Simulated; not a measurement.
# Ba2Mn2As2F2, r2SCAN: a self-consistent calculation at fixed positions

Program: an electronic-structure code (development build), plane waves with its own PAW datasets. The cell is a known structure type with other elements put in, then strained and with its atoms displaced. It was generated, and needn't be a real material.

## Input

Lengths are in Å, energies in eV and positions fractional. Keys for the starting density, mixing and convergence are left out.

```yaml
crystal:
  lattice:
    - [4.281462, 0.079802, -0.033533]
    - [0.079802, 4.25876, 0.010421]
    - [-0.076257, 0.023697, 9.739648]
  atoms:
    - { symbol: Ba, position: [0.269805, 0.229159, 0.334343] }
    - { symbol: Ba, position: [0.726785, 0.751677, 0.667991] }
    - { symbol: Mn, position: [0.241201, 0.747098, 0.986379] }
    - { symbol: Mn, position: [0.765836, 0.224656, 0.984704] }
    - { symbol: As, position: [0.75231, 0.742984, 0.138126] }
    - { symbol: As, position: [0.24371, 0.224569, 0.85336] }
    - { symbol: F, position: [0.235612, 0.725907, 0.504818] }
    - { symbol: F, position: [0.742545, 0.264467, 0.5108] }
kpoints:
  mp_grid: { grid: [4, 4, 2], shift: [0.0, 0.0, 0.0] }
magnetization:
  spin_polarized: false
scf:
  occupations: { method: fermi_dirac }
  lower_state_search: "off"
hamiltonian:
  pseudopotentials: { kind: paw }
  xc: r2scan
basis:
  ecutwfc: 500
```

## Result

- Free energy: -31092.7970 eV per cell, -3886.5996 eV per atom (its zero depends on the PAW datasets)
- Energy extrapolated to zero smearing: -31092.6590 eV per cell
- Valence electrons: 94
- k-points at the start of the run: 20
- Spin: not polarised

Electrons near each atom are the smooth valence density's integral over a sphere (radii in Å: Ba 1.40, Mn 1.40, As 1.40, F 0.96). The spheres may overlap, only waves up to 11 Å⁻¹ are summed, and the values aren't ionic charges.

| Atom | Electrons |
|---|---|
| Ba 1 | 7.32 |
| Ba 2 | 7.35 |
| Mn 3 | 14.35 |
| Mn 4 | 14.35 |
| As 5 | 14.11 |
| As 6 | 14.27 |
| F 7 | 6.73 |
| F 8 | 6.73 |

Long-wave Fourier components of the smooth valence density, as its integral over the cell times exp(-iG·r), in electrons:

| h k l | d, Å | Re | Im |
|---|---|---|---|
| 0 0 1 | 9.739 | 24.2 | 3.86 |
| 0 0 2 | 4.869 | 26.4 | 3.11 |
| 1 0 0 | 4.279 | 1.37 | -0.01 |
| 0 1 0 | 4.256 | 2.39 | 0.33 |
| 1 0 -1 | 3.940 | -6.56 | 0.19 |
| 0 1 1 | 3.908 | 13.4 | 2.25 |
| 1 0 1 | 3.895 | 11.9 | 0.79 |
| 0 1 -1 | 3.893 | -6.16 | -0.67 |
| 0 0 3 | 3.246 | -1.76 | 5.85 |
| 1 0 -2 | 3.240 | -25.2 | 0.24 |
| 0 1 2 | 3.213 | 26.2 | 4.00 |
| 0 1 -2 | 3.196 | -27.2 | -1.78 |
| 1 0 2 | 3.189 | 29.4 | 1.51 |
| 1 1 0 | 3.076 | 4.68 | -0.35 |

This state isn't known to be the ground state.
